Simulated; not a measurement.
# La2In2Pd4, PBE: a self-consistent calculation at fixed positions

Program: an electronic-structure code (development build), plane waves with its own PAW datasets. The cell matches entry 2000487 of the Crystallography Open Database, at 1.044 times its volume per atom.

## Input

Lengths are in Å, energies in eV and positions fractional. Keys for the starting density, mixing and convergence are left out.

```yaml
crystal:
  lattice:
    - [2.355941, 4.080604, 0.0]
    - [-2.355941, 4.080604, 0.0]
    - [0.0, 0.0, 9.489705]
  atoms:
    - { symbol: La, position: [0.3333, 0.3334, 0.25] }
    - { symbol: La, position: [0.6666, 0.6667, 0.75] }
    - { symbol: In, position: [0.0, 0.0, 0.0] }
    - { symbol: In, position: [0.0, 0.0, 0.5] }
    - { symbol: Pd, position: [0.3333, 0.3334, 0.5773] }
    - { symbol: Pd, position: [0.6666, 0.6667, 0.0773] }
    - { symbol: Pd, position: [0.3333, 0.3334, 0.9227] }
    - { symbol: Pd, position: [0.6667, 0.6667, 0.4227] }
kpoints:
  mp_grid: { grid: [5, 5, 2], shift: [0.0, 0.0, 0.0] }
magnetization:
  spin_polarized: false
scf:
  occupations: { method: fermi_dirac }
  lower_state_search: "off"
hamiltonian:
  pseudopotentials: { kind: paw }
  xc: pbe
basis:
  ecutwfc: 420
```

## Result

- Free energy: -51593.6409 eV per cell, -6449.2051 eV per atom (its zero depends on the PAW datasets)
- Energy extrapolated to zero smearing: -51593.5429 eV per cell
- Valence electrons: 120
- k-points at the start of the run: 26
- Spin: not polarised

Electrons near each atom are the smooth valence density's integral over a sphere (radii in Å: La 1.40, In 1.40, Pd 1.40). The spheres may overlap, only waves up to 11 Å⁻¹ are summed, and the values aren't ionic charges.

| Atom | Electrons |
|---|---|
| La 1 | 8.18 |
| La 2 | 8.18 |
| In 3 | 11.54 |
| In 4 | 11.54 |
| Pd 5 | 17.26 |
| Pd 6 | 17.26 |
| Pd 7 | 17.26 |
| Pd 8 | 17.26 |

Long-wave Fourier components of the smooth valence density, as its integral over the cell times exp(-iG·r), in electrons:

| h k l | d, Å | Re | Im |
|---|---|---|---|
| 0 0 2 | 4.745 | 40.3 | 0.00 |
| 0 1 0 | 4.081 | -15.5 | 0.01 |
| 1 0 0 | 4.081 | -15.5 | -0.01 |
| 1 1 0 | 4.081 | -15.5 | 0.00 |
| 0 1 1 | 3.749 | 12.4 | 0.00 |
| 0 1 -1 | 3.749 | -12.4 | 0.00 |
| 1 0 1 | 3.749 | 12.4 | 0.00 |
| 1 0 -1 | 3.749 | -12.4 | 0.00 |
| 1 1 1 | 3.749 | -12.4 | 0.00 |
| 1 1 -1 | 3.749 | 12.4 | -0.01 |
| 0 1 2 | 3.094 | 6.23 | 0.00 |
| 0 1 -2 | 3.094 | 6.23 | 0.00 |
| 1 0 2 | 3.094 | 6.24 | 0.00 |
| 1 0 -2 | 3.094 | 6.24 | -0.01 |

This state isn't known to be the ground state.
